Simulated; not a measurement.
# Sr7S6Cr6, a composed functional: a self-consistent calculation at fixed positions

Program: an electronic-structure code (development build), plane waves with its own PAW datasets. The system is an isolated atom, molecule or cluster in a periodic box.

## Input

Lengths are in Å, energies in eV and positions fractional. Keys for the starting density, mixing and convergence are left out.

```yaml
crystal:
  lattice:
    - [17.272026, 0.0, 0.0]
    - [0.0, 17.272026, 0.0]
    - [0.0, 0.0, 17.272026]
  atoms:
    - { symbol: Sr, position: [0.397586493, 0.322614965, 0.5] }
    - { symbol: S, position: [0.397586493, 0.440871655, 0.39023586] }
    - { symbol: Sr, position: [0.295172986, 0.5, 0.5] }
    - { symbol: Sr, position: [0.602413507, 0.322614965, 0.5] }
    - { symbol: S, position: [0.602413507, 0.440871655, 0.39023586] }
    - { symbol: Sr, position: [0.5, 0.5, 0.5] }
    - { symbol: Cr, position: [0.5, 0.38174331, 0.31490027], spin: 3 }
    - { symbol: S, position: [0.5, 0.38174331, 0.60976414] }
    - { symbol: S, position: [0.5, 0.61825669, 0.39023586] }
    - { symbol: Sr, position: [0.397586493, 0.677385035, 0.5] }
    - { symbol: Cr, position: [0.397586493, 0.559128345, 0.31490027], spin: 3 }
    - { symbol: S, position: [0.397586493, 0.559128345, 0.60976414] }
    - { symbol: Cr, position: [0.397586493, 0.440871655, 0.68509973], spin: 3 }
    - { symbol: Sr, position: [0.704827014, 0.5, 0.5] }
    - { symbol: Sr, position: [0.602413507, 0.677385035, 0.5] }
    - { symbol: Cr, position: [0.602413507, 0.559128345, 0.31490027], spin: 3 }
    - { symbol: S, position: [0.602413507, 0.559128345, 0.60976414] }
    - { symbol: Cr, position: [0.602413507, 0.440871655, 0.68509973], spin: 3 }
    - { symbol: Cr, position: [0.5, 0.61825669, 0.68509973], spin: 3 }
kpoints:
  mp_grid: { grid: [1, 1, 1], shift: [0.0, 0.0, 0.0] }
magnetization:
  spin_polarized: true
scf:
  occupations: { method: fermi_dirac, width: 0.0384 }
hamiltonian:
  pseudopotentials: { kind: paw }
  xc: { exchange: { rpw86: 0.36, rpbe: 0.64 }, correlation: pbesol }
basis:
  ecutwfc: 420
```

## Result

- Free energy: -50812.6711 eV per cell, -2674.3511 eV per atom (its zero depends on the PAW datasets)
- Energy extrapolated to zero smearing: -50812.6506 eV per cell
- Valence electrons: 190
- k-points at the start of the run: 1 (the crystal's symmetry wasn't imposed)
- Spin: collinear
- Total spin moment of the cell: about 0.0 μB

Electrons near each atom are the smooth valence density's integral over a sphere (radii in Å: Sr 1.40, S 1.32, Cr 1.40). The spheres may overlap, only waves up to 11 Å⁻¹ are summed, and the values aren't ionic charges. The spin moments are the program's own, from other spheres that don't overlap.

| Atom | Electrons | Spin moment, μB |
|---|---|---|
| Sr 1 | 8.09 | -0.01 |
| S 2 | 5.51 | -0.01 |
| Sr 3 | 8.09 | -0.01 |
| Sr 4 | 8.08 | 0.00 |
| S 5 | 5.52 | 0.00 |
| Sr 6 | 8.32 | 0.00 |
| Cr 7 | 12.95 | 3.72 |
| S 8 | 5.52 | 0.00 |
| S 9 | 5.52 | 0.00 |
| Sr 10 | 8.08 | 0.00 |
| Cr 11 | 12.95 | 3.72 |
| S 12 | 5.52 | 0.00 |
| Cr 13 | 12.96 | 3.71 |
| Sr 14 | 8.09 | 0.01 |
| Sr 15 | 8.09 | 0.01 |
| Cr 16 | 12.96 | -3.71 |
| S 17 | 5.51 | 0.01 |
| Cr 18 | 12.95 | -3.72 |
| Cr 19 | 12.95 | -3.72 |

Long-wave Fourier components of the smooth valence density, as its integral over the cell times exp(-iG·r), in electrons:

| h k l | d, Å | Re | Im |
|---|---|---|---|
| 0 0 1 | 17.272 | -127 | 0.00 |
| 0 1 0 | 17.272 | -149 | 0.00 |
| 1 0 0 | 17.272 | -149 | 0.00 |
| 0 1 1 | 12.213 | 96.7 | 0.00 |
| 0 1 -1 | 12.213 | 94.8 | 0.00 |
| 1 0 1 | 12.213 | 95.8 | 0.00 |
| 1 0 -1 | 12.213 | 95.7 | 0.00 |
| 1 1 0 | 12.213 | 114 | 0.00 |
| 1 -1 0 | 12.213 | 114 | 0.00 |
| 1 1 1 | 9.972 | -68.6 | 0.00 |
| 1 1 -1 | 9.972 | -72.0 | 0.00 |
| 1 -1 1 | 9.972 | -72.0 | 0.00 |
| 1 -1 -1 | 9.972 | -68.5 | 0.00 |
| 0 0 2 | 8.636 | 13.1 | 0.00 |

This state isn't known to be the ground state.
